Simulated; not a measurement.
# SnMo2, PBE: a self-consistent calculation at fixed positions

Program: an electronic-structure code (development build), plane waves with its own PAW datasets. The cell is a known structure type with other elements put in, then strained and with its atoms displaced. It was generated, and needn't be a real material.

## Input

Lengths are in Å, energies in eV and positions fractional. Keys for the starting density, mixing and convergence are left out.

```yaml
crystal:
  lattice:
    - [-2.5e-05, 3.312568, 3.312573]
    - [3.311945, 0.000171, 3.312377]
    - [3.312162, 3.31259, -4.7e-05]
  atoms:
    - { symbol: Sn, position: [0.004895, 0.01372, 0.994573] }
    - { symbol: Mo, position: [0.232754, 0.243123, 0.23717] }
    - { symbol: Mo, position: [0.774221, 0.730517, 0.724424] }
kpoints:
  mp_grid: { grid: [5, 5, 5], shift: [0.0, 0.0, 0.0] }
magnetization:
  spin_polarized: false
scf:
  occupations: { method: methfessel_paxton, width: 0.0401 }
  lower_state_search: "off"
hamiltonian:
  pseudopotentials: { kind: paw }
  xc: pbe
basis:
  ecutwfc: 420
```

## Result

- Free energy: -15932.0084 eV per cell, -5310.6695 eV per atom (its zero depends on the PAW datasets)
- Energy extrapolated to zero smearing: -15932.0080 eV per cell
- Valence electrons: 42
- k-points at the start of the run: 63
- Spin: not polarised

Electrons near each atom are the smooth valence density's integral over a sphere (radii in Å: Sn 1.40, Mo 1.40). The spheres may overlap, only waves up to 11 Å⁻¹ are summed, and the values aren't ionic charges.

| Atom | Electrons |
|---|---|
| Sn 1 | 12.52 |
| Mo 2 | 12.30 |
| Mo 3 | 12.29 |

Long-wave Fourier components of the smooth valence density, as its integral over the cell times exp(-iG·r), in electrons:

| h k l | d, Å | Re | Im |
|---|---|---|---|
| 0 0 1 | 3.825 | 8.95 | 0.23 |
| 1 0 0 | 3.825 | 12.2 | -0.36 |
| 1 1 1 | 3.825 | 8.73 | -1.01 |
| 0 1 0 | 3.825 | 8.93 | -0.92 |
| 1 1 0 | 3.312 | -7.90 | -2.08 |
| 1 0 1 | 3.312 | -7.80 | -1.63 |
| 0 1 1 | 3.312 | -7.55 | -3.88 |
| 2 1 1 | 2.342 | 17.2 | 1.04 |
| 0 1 -1 | 2.342 | 17.5 | -1.19 |
| 1 0 -1 | 2.342 | 17.3 | -1.99 |
| 1 1 2 | 2.342 | 17.1 | 3.04 |
| 1 -1 0 | 2.342 | 17.4 | -0.81 |
| 1 2 1 | 2.342 | 17.1 | 1.87 |
| 2 1 0 | 1.998 | 3.11 | -0.88 |

This state isn't known to be the ground state.
